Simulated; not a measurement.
# Ti4O12Ba4, PBE +U: a self-consistent calculation at fixed positions

Program: an electronic-structure code (development build), plane waves with its own PAW datasets. The cell is a crystal's, with a point defect. It was generated, and needn't be a real material.

## Input

Lengths are in Å, energies in eV and positions fractional. Keys for the starting density, mixing and convergence are left out.

```yaml
crystal:
  lattice:
    - [4.00389177, 4.00389177, 0.0]
    - [-4.00389177, 4.00389177, 0.0]
    - [0.0, 0.0, 8.00778354]
  atoms:
    - { symbol: Ti, position: [0.0, 0.0, 0.0], spin: 1.0 }
    - { symbol: Ti, position: [0.0, 0.0, 0.5] }
    - { symbol: Ti, position: [0.5, 0.5, 0.0] }
    - { symbol: Ti, position: [0.5, 0.5, 0.5] }
    - { symbol: O, position: [0.257981306, 0.742018694, 0.0] }
    - { symbol: O, position: [0.25, 0.75, 0.5] }
    - { symbol: O, position: [0.742018694, 0.257981306, 0.0] }
    - { symbol: O, position: [0.75, 0.25, 0.5] }
    - { symbol: O, position: [0.257981306, 0.257981306, 0.0] }
    - { symbol: O, position: [0.25, 0.25, 0.5] }
    - { symbol: O, position: [0.742018694, 0.742018694, 0.0] }
    - { symbol: O, position: [0.75, 0.75, 0.5] }
    - { symbol: O, position: [0.0, 0.0, 0.257981306] }
    - { symbol: O, position: [0.0, 0.0, 0.742018694] }
    - { symbol: O, position: [0.5, 0.5, 0.25] }
    - { symbol: O, position: [0.5, 0.5, 0.75] }
    - { symbol: Ba, position: [0.5, 0.0, 0.25] }
    - { symbol: Ba, position: [0.5, 0.0, 0.75] }
    - { symbol: Ba, position: [0.0, 0.5, 0.25] }
    - { symbol: Ba, position: [0.0, 0.5, 0.75] }
kpoints:
  mp_grid: { grid: [3, 3, 3], shift: [0.0, 0.0, 0.5] }
magnetization:
  spin_polarized: true
scf:
  occupations: { method: fermi_dirac }
hamiltonian:
  pseudopotentials: { kind: paw }
  xc: pbe
  hubbard:
    projectors: all-electron-ortho-atomic
    sites: [{ species: Ti, l: d, u_eff: 5.75 }]
basis:
  ecutwfc: 420
total_charge: -1
```

## Result

- Free energy: -40606.1872 eV per cell, -2030.3094 eV per atom (its zero depends on the PAW datasets)
- Energy extrapolated to zero smearing: -40606.1871 eV per cell
- Valence electrons: 161
- k-points at the start of the run: 14 (the crystal's symmetry wasn't imposed)
- Spin: collinear
- Total spin moment of the cell: about 1.0 μB

Electrons near each atom are the smooth valence density's integral over a sphere (radii in Å: Ti 1.40, O 0.95, Ba 1.40). The spheres may overlap, only waves up to 11 Å⁻¹ are summed, and the values aren't ionic charges. The spin moments are the program's own, from other spheres that don't overlap.

| Atom | Electrons | Spin moment, μB |
|---|---|---|
| Ti 1 | 11.32 | 0.71 |
| Ti 2 | 11.76 | 0.02 |
| Ti 3 | 11.95 | 0.01 |
| Ti 4 | 11.58 | 0.01 |
| O 5 | 5.76 | -0.01 |
| O 6 | 5.75 | 0.00 |
| O 7 | 5.76 | -0.01 |
| O 8 | 5.75 | 0.00 |
| O 9 | 5.76 | -0.01 |
| O 10 | 5.75 | 0.00 |
| O 11 | 5.76 | -0.01 |
| O 12 | 5.75 | 0.00 |
| O 13 | 5.76 | -0.01 |
| O 14 | 5.76 | -0.01 |
| O 15 | 5.75 | 0.00 |
| O 16 | 5.75 | 0.00 |
| Ba 17 | 7.48 | 0.00 |
| Ba 18 | 7.48 | 0.00 |
| Ba 19 | 7.49 | 0.00 |
| Ba 20 | 7.49 | 0.00 |

Long-wave Fourier components of the smooth valence density, as its integral over the cell times exp(-iG·r), in electrons:

| h k l | d, Å | Re | Im |
|---|---|---|---|
| 0 0 1 | 8.008 | -0.47 | 0.00 |
| 0 1 0 | 5.662 | -1.03 | 0.00 |
| 1 0 0 | 5.662 | -1.06 | 0.00 |
| 0 1 1 | 4.623 | -1.57 | 0.00 |
| 0 1 -1 | 4.623 | -1.57 | 0.00 |
| 1 0 1 | 4.623 | -1.60 | 0.00 |
| 1 0 -1 | 4.623 | -1.60 | 0.00 |
| 0 0 2 | 4.004 | 34.0 | 0.00 |
| 1 1 0 | 4.004 | 34.0 | 0.00 |
| 1 -1 0 | 4.004 | 34.0 | 0.00 |
| 1 1 1 | 3.581 | -0.33 | 0.00 |
| 1 1 -1 | 3.581 | -0.33 | 0.00 |
| 1 -1 1 | 3.581 | -0.33 | 0.00 |
| 1 -1 -1 | 3.581 | -0.33 | 0.00 |

This state isn't known to be the ground state.
